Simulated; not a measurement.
# Nb, r2SCAN: a self-consistent calculation at fixed positions

Program: an electronic-structure code (development build), plane waves with its own PAW datasets. The system is an isolated atom, molecule or cluster in a periodic box.

## Input

Lengths are in Å, energies in eV and positions fractional. Keys for the starting density, mixing and convergence are left out.

```yaml
crystal:
  lattice:
    - [9.088851, 0.0, 0.0]
    - [0.0, 9.188136, 0.0]
    - [0.0, 0.0, 9.134441]
  atoms:
    - { symbol: Nb, position: [0.5, 0.5, 0.5], spin: 5.0 }
kpoints:
  mp_grid: { grid: [1, 1, 1], shift: [0.0, 0.0, 0.0] }
magnetization:
  spin_polarized: true
scf:
  occupations: { method: gaussian, width: 0.0163 }
hamiltonian:
  pseudopotentials: { kind: paw }
  xc: r2scan
basis:
  ecutwfc: 500
```

## Result

- Free energy: -4557.2179 eV per cell, -4557.2179 eV per atom (its zero depends on the PAW datasets)
- Energy extrapolated to zero smearing: -4557.2179 eV per cell
- Valence electrons: 13
- k-points at the start of the run: 1 (the crystal's symmetry wasn't imposed)
- Spin: collinear
- Total spin moment of the cell: about 5.0 μB

Electrons near each atom are the smooth valence density's integral over a sphere (radii in Å: Nb 1.40). The spheres may overlap, only waves up to 11 Å⁻¹ are summed, and the values aren't ionic charges. The spin moments are the program's own, from other spheres that don't overlap.

| Atom | Electrons | Spin moment, μB |
|---|---|---|
| Nb 1 | 11.10 | 4.98 |

Long-wave Fourier components of the smooth valence density, as its integral over the cell times exp(-iG·r), in electrons:

| h k l | d, Å | Re | Im |
|---|---|---|---|
| 0 1 0 | 9.188 | -12.0 | 0.00 |
| 0 0 1 | 9.134 | -11.9 | 0.00 |
| 1 0 0 | 9.089 | -11.9 | 0.00 |
| 0 1 1 | 6.478 | 11.0 | 0.00 |
| 0 1 -1 | 6.478 | 11.1 | 0.00 |
| 1 1 0 | 6.462 | 11.0 | 0.00 |
| 1 -1 0 | 6.462 | 11.0 | 0.00 |
| 1 0 1 | 6.443 | 11.0 | 0.00 |
| 1 0 -1 | 6.443 | 11.0 | 0.00 |
| 1 1 1 | 5.275 | -10.1 | 0.00 |
| 1 1 -1 | 5.275 | -10.3 | 0.00 |
| 1 -1 1 | 5.275 | -10.3 | 0.00 |
| 1 -1 -1 | 5.275 | -10.1 | 0.00 |
| 0 2 0 | 4.594 | 9.64 | 0.00 |

A later search on this cell and these settings reached a state 1.1 meV per atom lower, so the state above isn't the ground state.
